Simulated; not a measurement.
# Li, PBE: a self-consistent calculation at fixed positions

Program: an electronic-structure code (development build), plane waves with its own PAW datasets. The system is an isolated atom, molecule or cluster in a periodic box.

## Input

Lengths are in Å, energies in eV and positions fractional. Keys for the starting density, mixing and convergence are left out.

```yaml
crystal:
  lattice:
    - [10.63676, 0.0, 0.0]
    - [0.0, 10.540108, 0.0]
    - [0.0, 0.0, 10.740797]
  atoms:
    - { symbol: Li, position: [0.5, 0.5, 0.5], spin: 1.0 }
kpoints:
  mp_grid: { grid: [1, 1, 1], shift: [0.0, 0.0, 0.0] }
magnetization:
  spin_polarized: true
scf:
  occupations: { method: fermi_dirac }
hamiltonian:
  pseudopotentials: { kind: paw }
  xc: pbe
basis:
  ecutwfc: 420
```

## Result

- Free energy: -203.0913 eV per cell, -203.0913 eV per atom (its zero depends on the PAW datasets)
- Energy extrapolated to zero smearing: -203.0912 eV per cell
- Valence electrons: 3
- k-points at the start of the run: 1
- Spin: collinear
- Total spin moment of the cell: about 1.0 μB

Electrons near each atom are the smooth valence density's integral over a sphere (radii in Å: Li 1.40). The spheres may overlap, only waves up to 11 Å⁻¹ are summed, and the values aren't ionic charges. The spin moments are the program's own, from other spheres that don't overlap.

| Atom | Electrons | Spin moment, μB |
|---|---|---|
| Li 1 | 2.21 | 0.99 |

Long-wave Fourier components of the smooth valence density, as its integral over the cell times exp(-iG·r), in electrons:

| h k l | d, Å | Re | Im |
|---|---|---|---|
| 0 0 1 | 10.741 | -2.74 | 0.00 |
| 1 0 0 | 10.637 | -2.73 | 0.00 |
| 0 1 0 | 10.540 | -2.73 | 0.00 |
| 1 0 1 | 7.558 | 2.54 | 0.00 |
| 1 0 -1 | 7.558 | 2.54 | 0.00 |
| 0 1 1 | 7.523 | 2.53 | 0.00 |
| 0 1 -1 | 7.523 | 2.53 | 0.00 |
| 1 1 0 | 7.487 | 2.53 | 0.00 |
| 1 -1 0 | 7.487 | 2.53 | 0.00 |
| 1 1 1 | 6.142 | -2.38 | 0.00 |
| 1 1 -1 | 6.142 | -2.38 | 0.00 |
| 1 -1 1 | 6.142 | -2.38 | 0.00 |
| 1 -1 -1 | 6.142 | -2.38 | 0.00 |
| 0 0 2 | 5.370 | 2.27 | 0.00 |

This state isn't known to be the ground state.
